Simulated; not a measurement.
# Y4Mn4O12, PBE +U: a self-consistent calculation at fixed positions

Program: an electronic-structure code (development build), plane waves with its own PAW datasets. The cell matches entry 2300162 of the Crystallography Open Database, at 1.031 times its volume per atom.

## Input

Lengths are in Å, energies in eV and positions fractional. Keys for the starting density, mixing and convergence are left out.

```yaml
crystal:
  lattice:
    - [3.66745433, 0.0, 0.0]
    - [-1.83373221, 3.17611116, 0.0]
    - [0.0, 0.0, 22.94059557]
  atoms:
    - { symbol: "Y", position: [0.0, 0.0, 0.0] }
    - { symbol: "Y", position: [0.0, 0.0, 0.5] }
    - { symbol: "Y", position: [0.0, 0.0, 0.25] }
    - { symbol: "Y", position: [0.0, 0.0, 0.75] }
    - { symbol: Mn, position: [0.33333, 0.66667, 0.125] }
    - { symbol: Mn, position: [0.33333, 0.66667, 0.625] }
    - { symbol: Mn, position: [0.66666, 0.33333, 0.375] }
    - { symbol: Mn, position: [0.66666, 0.33333, 0.875] }
    - { symbol: O, position: [0.0, 0.0, 0.125] }
    - { symbol: O, position: [0.0, 0.0, 0.625] }
    - { symbol: O, position: [0.0, 0.0, 0.375] }
    - { symbol: O, position: [0.0, 0.0, 0.875] }
    - { symbol: O, position: [0.33333, 0.66667, 0.043535] }
    - { symbol: O, position: [0.33333, 0.66667, 0.543535] }
    - { symbol: O, position: [0.66666, 0.33333, 0.293535] }
    - { symbol: O, position: [0.66666, 0.33333, 0.793535] }
    - { symbol: O, position: [0.33333, 0.66667, 0.206465] }
    - { symbol: O, position: [0.33333, 0.66667, 0.706465] }
    - { symbol: O, position: [0.66667, 0.33334, 0.456465] }
    - { symbol: O, position: [0.66667, 0.33334, 0.956465] }
kpoints:
  mp_grid: { grid: [6, 6, 1], shift: [0.0, 0.0, 0.0] }
magnetization:
  spin_polarized: true
scf:
  occupations: { method: fermi_dirac }
hamiltonian:
  pseudopotentials: { kind: paw }
  xc: pbe
  hubbard:
    projectors: all-electron-ortho-atomic
    sites: [{ species: Mn, l: d, u_eff: 3.04 }]
basis:
  ecutwfc: 420
```

## Result

- Free energy: -37816.9449 eV per cell, -1890.8472 eV per atom (its zero depends on the PAW datasets)
- Energy extrapolated to zero smearing: -37816.9322 eV per cell
- Valence electrons: 176
- k-points at the start of the run: 7
- Spin: collinear
- Total spin moment of the cell: about 16.0 μB

Electrons near each atom are the smooth valence density's integral over a sphere (radii in Å: Y 1.40, Mn 1.40, O 0.95). The spheres may overlap, only waves up to 11 Å⁻¹ are summed, and the values aren't ionic charges. The spin moments are the program's own, from other spheres that don't overlap.

| Atom | Electrons | Spin moment, μB |
|---|---|---|
| Y 1 | 8.88 | 0.01 |
| Y 2 | 8.88 | 0.01 |
| Y 3 | 8.88 | 0.01 |
| Y 4 | 8.88 | 0.01 |
| Mn 5 | 14.79 | 3.31 |
| Mn 6 | 14.79 | 3.31 |
| Mn 7 | 14.79 | 3.31 |
| Mn 8 | 14.79 | 3.31 |
| O 9 | 5.61 | -0.04 |
| O 10 | 5.61 | -0.04 |
| O 11 | 5.61 | -0.04 |
| O 12 | 5.61 | -0.04 |
| O 13 | 5.75 | -0.01 |
| O 14 | 5.75 | -0.01 |
| O 15 | 5.75 | -0.01 |
| O 16 | 5.75 | -0.01 |
| O 17 | 5.75 | -0.01 |
| O 18 | 5.75 | -0.01 |
| O 19 | 5.75 | -0.01 |
| O 20 | 5.75 | -0.01 |

Long-wave Fourier components of the smooth valence density, as its integral over the cell times exp(-iG·r), in electrons:

| h k l | d, Å | Re | Im |
|---|---|---|---|
| 0 0 4 | 5.735 | -20.3 | 0.00 |
| 0 1 0 | 3.176 | 1.20 | 0.00 |
| 1 -1 0 | 3.176 | 1.20 | 0.00 |
| 1 0 0 | 3.176 | 1.20 | 0.00 |
| 0 1 2 | 3.061 | 52.6 | 0.00 |
| 0 1 -2 | 3.061 | -52.6 | 0.00 |
| 1 0 2 | 3.061 | -52.6 | 0.00 |
| 1 0 -2 | 3.061 | 52.6 | 0.00 |
| 1 -1 2 | 3.061 | 52.6 | 0.00 |
| 1 -1 -2 | 3.061 | -52.6 | 0.00 |
| 0 0 8 | 2.868 | 56.8 | 0.00 |
| 0 1 4 | 2.779 | 13.6 | 0.00 |
| 0 1 -4 | 2.779 | 13.6 | 0.00 |
| 1 -1 4 | 2.779 | 13.6 | 0.00 |

This state isn't known to be the ground state.
